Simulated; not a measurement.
# C2N2Br2H10, PBE: a self-consistent calculation at fixed positions

Program: an electronic-structure code (development build), plane waves with its own PAW datasets. The cell comes from a database entry, at a slightly scaled volume.

## Input

Lengths are in Å, energies in eV and positions fractional. Keys for the starting density, mixing and convergence are left out.

```yaml
crystal:
  lattice:
    - [0.0, 4.717374, 0.0]
    - [7.504507, -2.358687, 0.0]
    - [0.936874, 0.0, -4.67881]
  atoms:
    - { symbol: C, position: [0.47174, 0.94348, 0.6484] }
    - { symbol: C, position: [0.52826, 0.05652, 0.3516] }
    - { symbol: "N", position: [0.3742, 0.7484, 0.6342] }
    - { symbol: "N", position: [0.6258, 0.2516, 0.3658] }
    - { symbol: Br, position: [0.1511, 0.3022, 0.82838] }
    - { symbol: Br, position: [0.8489, 0.6978, 0.17162] }
    - { symbol: H, position: [0.6475, 0.963, 0.754] }
    - { symbol: H, position: [0.6845, 0.037, 0.246] }
    - { symbol: H, position: [0.3525, 0.037, 0.246] }
    - { symbol: H, position: [0.3155, 0.963, 0.754] }
    - { symbol: H, position: [0.336921, 0.673841, 0.835164] }
    - { symbol: H, position: [0.663079, 0.326159, 0.164836] }
    - { symbol: H, position: [0.526694, 0.712969, 0.5286] }
    - { symbol: H, position: [0.813726, 0.287031, 0.4714] }
    - { symbol: H, position: [0.473306, 0.287031, 0.4714] }
    - { symbol: H, position: [0.186274, 0.712969, 0.5286] }
kpoints:
  mp_grid: { grid: [4, 3, 4], shift: [0.0, 0.5, 0.5] }
magnetization:
  spin_polarized: false
scf:
  occupations: { method: fermi_dirac }
  lower_state_search: "off"
hamiltonian:
  pseudopotentials: { kind: paw }
  xc: pbe
basis:
  ecutwfc: 420
```

## Result

- Free energy: -6999.0202 eV per cell, -437.4388 eV per atom (its zero depends on the PAW datasets)
- Energy extrapolated to zero smearing: -6999.0202 eV per cell
- Valence electrons: 42
- k-points at the start of the run: 24
- Spin: not polarised

Electrons near each atom are the smooth valence density's integral over a sphere (radii in Å: C 1.06, N 1.02, Br 1.40, H 0.66). The spheres may overlap, only waves up to 11 Å⁻¹ are summed, and the values aren't ionic charges.

| Atom | Electrons |
|---|---|
| C 1 | 5.06 |
| C 2 | 5.06 |
| N 3 | 5.72 |
| N 4 | 5.72 |
| Br 5 | 6.11 |
| Br 6 | 6.11 |
| H 7 | 1.07 |
| H 8 | 1.07 |
| H 9 | 1.07 |
| H 10 | 1.07 |
| H 11 | 0.95 |
| H 12 | 0.95 |
| H 13 | 0.97 |
| H 14 | 0.97 |
| H 15 | 0.97 |
| H 16 | 0.97 |

Long-wave Fourier components of the smooth valence density, as its integral over the cell times exp(-iG·r), in electrons:

| h k l | d, Å | Re | Im |
|---|---|---|---|
| 0 1 0 | 7.358 | 4.63 | 0.00 |
| 0 0 1 | 4.679 | -6.68 | 0.00 |
| 1 0 0 | 4.492 | -9.52 | 0.00 |
| 1 -1 0 | 4.492 | -9.52 | 0.00 |
| 0 1 1 | 4.354 | -6.62 | 0.00 |
| 0 2 0 | 3.679 | -10.0 | 0.00 |
| 0 1 -1 | 3.638 | -1.07 | 0.00 |
| 1 1 0 | 3.400 | -5.24 | 0.00 |
| 1 -2 0 | 3.400 | -5.24 | 0.00 |
| 1 0 1 | 3.342 | 19.6 | 0.00 |
| 1 -1 -1 | 3.342 | 19.6 | 0.00 |
| 0 2 1 | 3.215 | -4.47 | 0.00 |
| 1 0 -1 | 3.148 | -1.86 | 0.00 |
| 1 -1 1 | 3.148 | -1.86 | 0.00 |

This state isn't known to be the ground state.
